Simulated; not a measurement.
# Sr2Cd2Sn2S8, a composed functional: a self-consistent calculation at fixed positions

Program: an electronic-structure code (development build), plane waves with its own PAW datasets. The cell is a known structure type with other elements put in, then strained and with its atoms displaced. It was generated, and needn't be a real material.

## Input

Lengths are in Å, energies in eV and positions fractional. Keys for the starting density, mixing and convergence are left out.

```yaml
crystal:
  lattice:
    - [-10.545643, -0.073738, -0.008143]
    - [-0.033891, -5.227391, 3.251674]
    - [0.038936, 5.248706, 3.285656]
  atoms:
    - { symbol: Sr, position: [0.990264, 0.969156, 0.953907] }
    - { symbol: Sr, position: [0.456775, 0.996656, 0.989778] }
    - { symbol: Cd, position: [0.235673, 0.629725, 0.280433] }
    - { symbol: Cd, position: [0.731959, 0.259668, 0.619383] }
    - { symbol: Sn, position: [0.241068, 0.263292, 0.692902] }
    - { symbol: Sn, position: [0.751236, 0.715942, 0.275977] }
    - { symbol: S, position: [0.597887, 0.878582, 0.478343] }
    - { symbol: S, position: [0.42772, 0.458129, 0.916574] }
    - { symbol: S, position: [0.939367, 0.915981, 0.451128] }
    - { symbol: S, position: [0.060818, 0.46473, 0.927355] }
    - { symbol: S, position: [0.250896, 0.904912, 0.755101] }
    - { symbol: S, position: [0.734303, 0.668725, 0.884383] }
    - { symbol: S, position: [0.259441, 0.197773, 0.304204] }
    - { symbol: S, position: [0.733456, 0.285167, 0.172197] }
kpoints:
  mp_grid: { grid: [2, 3, 3], shift: [0.0, 0.5, 0.5] }
magnetization:
  spin_polarized: false
scf:
  occupations: { method: fermi_dirac, width: 0.0162 }
  lower_state_search: "off"
hamiltonian:
  pseudopotentials: { kind: paw }
  xc: { exchange: r2scan, correlation: pbe }
basis:
  ecutwfc: 500
```

## Result

- Free energy: -42982.5204 eV per cell, -3070.1800 eV per atom (its zero depends on the PAW datasets)
- Energy extrapolated to zero smearing: -42982.5204 eV per cell
- Valence electrons: 136
- k-points at the start of the run: 10
- Spin: not polarised

Electrons near each atom are the smooth valence density's integral over a sphere (radii in Å: Sr 1.40, Cd 1.40, Sn 1.40, S 1.32). The spheres may overlap, only waves up to 11 Å⁻¹ are summed, and the values aren't ionic charges.

| Atom | Electrons |
|---|---|
| Sr 1 | 7.94 |
| Sr 2 | 8.08 |
| Cd 3 | 18.50 |
| Cd 4 | 18.70 |
| Sn 5 | 12.46 |
| Sn 6 | 12.83 |
| S 7 | 5.74 |
| S 8 | 5.35 |
| S 9 | 5.41 |
| S 10 | 5.36 |
| S 11 | 5.52 |
| S 12 | 5.53 |
| S 13 | 5.50 |
| S 14 | 5.34 |

Long-wave Fourier components of the smooth valence density, as its integral over the cell times exp(-iG·r), in electrons:

| h k l | d, Å | Re | Im |
|---|---|---|---|
| 1 0 0 | 10.545 | -0.03 | -1.04 |
| 0 0 1 | 5.562 | -3.68 | -1.53 |
| 0 1 0 | 5.530 | -1.20 | -2.28 |
| 2 0 0 | 5.272 | -49.9 | -5.33 |
| 0 1 -1 | 5.238 | -33.4 | -1.92 |
| 1 0 -1 | 4.937 | 3.24 | -7.76 |
| 1 1 0 | 4.910 | 2.74 | 9.87 |
| 1 0 1 | 4.902 | -2.78 | -10.4 |
| 1 -1 0 | 4.885 | -2.44 | 2.45 |
| 1 1 -1 | 4.717 | -19.2 | -6.41 |
| 1 -1 1 | 4.665 | 15.1 | -2.55 |
| 2 0 -1 | 3.843 | 26.0 | -1.71 |
| 2 1 0 | 3.828 | 20.4 | 14.1 |
| 2 0 1 | 3.810 | 26.9 | 16.3 |

This state isn't known to be the ground state.
